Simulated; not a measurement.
# CuSi15C16, r2SCAN: a self-consistent calculation at fixed positions

Program: an electronic-structure code (development build), plane waves with its own PAW datasets. The cell is a crystal's, with a point defect. It was generated, and needn't be a real material.

## Input

Lengths are in Å, energies in eV and positions fractional. Keys for the starting density, mixing and convergence are left out.

```yaml
crystal:
  lattice:
    - [-4.36237117, 4.36237117, 4.36237117]
    - [4.36237117, -4.36237117, 4.36237117]
    - [4.36237117, 4.36237117, -4.36237117]
  atoms:
    - { symbol: Cu, position: [0.0, 0.0, 0.0], spin: 2.0 }
    - { symbol: Si, position: [0.0, 0.25, 0.75] }
    - { symbol: Si, position: [0.0, 0.5, 0.5] }
    - { symbol: Si, position: [0.0, 0.75, 0.25] }
    - { symbol: Si, position: [0.25, 0.0, 0.75] }
    - { symbol: Si, position: [0.25, 0.25, 0.5] }
    - { symbol: Si, position: [0.25, 0.5, 0.25] }
    - { symbol: Si, position: [0.25, 0.75, 0.0] }
    - { symbol: Si, position: [0.5, 0.0, 0.5] }
    - { symbol: Si, position: [0.5, 0.25, 0.25] }
    - { symbol: Si, position: [0.5, 0.5, 0.0] }
    - { symbol: Si, position: [0.5, 0.75, 0.75] }
    - { symbol: Si, position: [0.75, 0.0, 0.25] }
    - { symbol: Si, position: [0.75, 0.25, 0.0] }
    - { symbol: Si, position: [0.75, 0.5, 0.75] }
    - { symbol: Si, position: [0.75, 0.75, 0.5] }
    - { symbol: C, position: [0.268002648, 0.268002648, 0.268002648] }
    - { symbol: C, position: [0.25, 0.5, 0.0] }
    - { symbol: C, position: [0.25, 0.75, 0.75] }
    - { symbol: C, position: [0.25, 0.0, 0.5] }
    - { symbol: C, position: [0.5, 0.25, 0.0] }
    - { symbol: C, position: [0.5, 0.5, 0.75] }
    - { symbol: C, position: [0.5, 0.75, 0.5] }
    - { symbol: C, position: [0.5, 0.0, 0.25] }
    - { symbol: C, position: [0.75, 0.25, 0.75] }
    - { symbol: C, position: [0.75, 0.5, 0.5] }
    - { symbol: C, position: [0.75, 0.75, 0.25] }
    - { symbol: C, position: [0.731997352, 0.0, 0.0] }
    - { symbol: C, position: [0.0, 0.25, 0.5] }
    - { symbol: C, position: [0.0, 0.5, 0.25] }
    - { symbol: C, position: [0.0, 0.731997352, 0.0] }
    - { symbol: C, position: [0.0, 0.0, 0.731997352] }
kpoints:
  mp_grid: { grid: [3, 3, 3], shift: [0.5, 0.5, 0.5] }
magnetization:
  spin_polarized: true
scf:
  occupations: { method: fermi_dirac, width: 0.0103 }
hamiltonian:
  pseudopotentials: { kind: paw }
  xc: r2scan
basis:
  ecutwfc: 500
total_charge: -1
```

## Result

- Free energy: -20238.0404 eV per cell, -632.4388 eV per atom (its zero depends on the PAW datasets)
- Energy extrapolated to zero smearing: -20238.0385 eV per cell
- Valence electrons: 144
- k-points at the start of the run: 4
- Spin: collinear
- Total spin moment of the cell: about 2.0 μB

Electrons near each atom are the smooth valence density's integral over a sphere (radii in Å: Cu 1.40, Si 1.40, C 1.06). The spheres may overlap, only waves up to 11 Å⁻¹ are summed, and the values aren't ionic charges. The spin moments are the program's own, from other spheres that don't overlap.

| Atom | Electrons | Spin moment, μB |
|---|---|---|
| Cu 1 | 19.12 | 0.45 |
| Si 2 | 4.59 | 0.00 |
| Si 3 | 4.55 | 0.00 |
| Si 4 | 4.59 | 0.00 |
| Si 5 | 4.59 | 0.00 |
| Si 6 | 4.59 | 0.00 |
| Si 7 | 4.59 | 0.00 |
| Si 8 | 4.59 | 0.00 |
| Si 9 | 4.55 | 0.00 |
| Si 10 | 4.59 | 0.00 |
| Si 11 | 4.55 | 0.00 |
| Si 12 | 4.59 | 0.00 |
| Si 13 | 4.59 | 0.00 |
| Si 14 | 4.59 | 0.00 |
| Si 15 | 4.59 | 0.00 |
| Si 16 | 4.59 | 0.00 |
| C 17 | 4.22 | 0.16 |
| C 18 | 4.29 | 0.02 |
| C 19 | 4.29 | 0.02 |
| C 20 | 4.29 | 0.02 |
| C 21 | 4.29 | 0.02 |
| C 22 | 4.29 | 0.02 |
| C 23 | 4.29 | 0.02 |
| C 24 | 4.29 | 0.02 |
| C 25 | 4.29 | 0.02 |
| C 26 | 4.29 | 0.02 |
| C 27 | 4.29 | 0.02 |
| C 28 | 4.22 | 0.16 |
| C 29 | 4.29 | 0.02 |
| C 30 | 4.29 | 0.02 |
| C 31 | 4.22 | 0.16 |
| C 32 | 4.22 | 0.16 |

Long-wave Fourier components of the smooth valence density, as its integral over the cell times exp(-iG·r), in electrons:

| h k l | d, Å | Re | Im |
|---|---|---|---|
| 0 0 1 | 6.169 | 14.0 | 0.00 |
| 0 1 0 | 6.169 | 14.0 | 0.00 |
| 0 1 -1 | 6.169 | 14.0 | 0.00 |
| 1 0 0 | 6.169 | 14.0 | 0.00 |
| 1 0 -1 | 6.169 | 14.0 | 0.00 |
| 1 -1 0 | 6.169 | 14.0 | 0.00 |
| 1 1 -1 | 4.362 | 12.9 | 0.00 |
| 1 -1 1 | 4.362 | 12.9 | 0.00 |
| 1 -1 -1 | 4.362 | 12.9 | 0.00 |
| 0 1 1 | 3.562 | 13.4 | 0.65 |
| 0 1 -2 | 3.562 | 13.4 | 0.65 |
| 0 2 -1 | 3.562 | 13.4 | -0.65 |
| 1 0 1 | 3.562 | 13.4 | 0.65 |
| 1 0 -2 | 3.562 | 13.4 | 0.65 |

This state isn't known to be the ground state.
